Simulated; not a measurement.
# NaRb3Be2F8N, PBEsol: a self-consistent calculation at fixed positions

Program: an electronic-structure code (development build), plane waves with its own PAW datasets. The cell is a crystal's, with a point defect. It was generated, and needn't be a real material.

## Input

Lengths are in Å, energies in eV and positions fractional. Keys for the starting density, mixing and convergence are left out.

```yaml
crystal:
  lattice:
    - [5.846514, 0.024663, -0.006046]
    - [-2.901898, 5.047982, 0.023194]
    - [-0.00787, 0.030317, 7.593978]
  atoms:
    - { symbol: Na, position: [0.013791, 0.97692, 0.001926] }
    - { symbol: Rb, position: [0.982325, 0.987416, 0.504124] }
    - { symbol: Rb, position: [0.31999, 0.652263, 0.147852] }
    - { symbol: Rb, position: [0.69059, 0.356278, 0.857953] }
    - { symbol: Be, position: [0.371024, 0.683152, 0.753635] }
    - { symbol: Be, position: [0.678017, 0.341637, 0.261131] }
    - { symbol: F, position: [0.293202, 0.672878, 0.542475] }
    - { symbol: F, position: [0.660609, 0.334017, 0.447748] }
    - { symbol: F, position: [0.182874, 0.787675, 0.834443] }
    - { symbol: F, position: [0.144201, 0.35804, 0.836087] }
    - { symbol: F, position: [0.670229, 0.813436, 0.827326] }
    - { symbol: F, position: [0.832332, 0.211398, 0.178075] }
    - { symbol: F, position: [0.422697, 0.220441, 0.173766] }
    - { symbol: F, position: [0.81341, 0.65188, 0.179726] }
    - { symbol: "N", position: [0.490362, 0.971419, 0.469397] }
kpoints:
  mp_grid: { grid: [4, 4, 3], shift: [0.5, 0.5, 0.5] }
magnetization:
  spin_polarized: false
scf:
  occupations: { method: fermi_dirac }
  lower_state_search: "off"
hamiltonian:
  pseudopotentials: { kind: paw }
  xc: pbesol
basis:
  ecutwfc: 420
```

## Result

- Free energy: -18101.4145 eV per cell, -1206.7610 eV per atom (its zero depends on the PAW datasets)
- Energy extrapolated to zero smearing: -18101.3220 eV per cell
- Valence electrons: 101
- k-points at the start of the run: 24
- Spin: not polarised

Electrons near each atom are the smooth valence density's integral over a sphere (radii in Å: Na 1.40, Rb 1.40, Be 1.31, F 0.96, N 1.02). The spheres may overlap, only waves up to 11 Å⁻¹ are summed, and the values aren't ionic charges.

| Atom | Electrons |
|---|---|
| Na 1 | 8.49 |
| Rb 2 | 7.46 |
| Rb 3 | 7.50 |
| Rb 4 | 7.50 |
| Be 5 | 3.86 |
| Be 6 | 6.58 |
| F 7 | 6.72 |
| F 8 | 6.78 |
| F 9 | 6.75 |
| F 10 | 6.70 |
| F 11 | 6.73 |
| F 12 | 6.75 |
| F 13 | 6.79 |
| F 14 | 6.74 |
| N 15 | 4.45 |

Long-wave Fourier components of the smooth valence density, as its integral over the cell times exp(-iG·r), in electrons:

| h k l | d, Å | Re | Im |
|---|---|---|---|
| 0 0 1 | 7.594 | 11.7 | -2.09 |
| 1 0 0 | 5.081 | 1.89 | 2.79 |
| 0 1 0 | 5.060 | 2.42 | 2.55 |
| 1 -1 0 | 5.044 | -4.50 | -2.17 |
| 1 0 1 | 4.227 | 17.4 | 4.95 |
| 0 1 1 | 4.226 | -11.2 | 0.24 |
| 1 0 -1 | 4.219 | 1.22 | -4.04 |
| 1 -1 -1 | 4.213 | 18.2 | -1.45 |
| 0 1 -1 | 4.195 | 8.17 | -0.75 |
| 1 -1 1 | 4.190 | 0.30 | -0.38 |
| 0 0 2 | 3.797 | 1.49 | 3.08 |
| 0 1 2 | 3.049 | 13.0 | 2.63 |
| 1 0 2 | 3.045 | 1.12 | -3.42 |
| 1 -1 -2 | 3.042 | 1.62 | -0.04 |

This state isn't known to be the ground state.
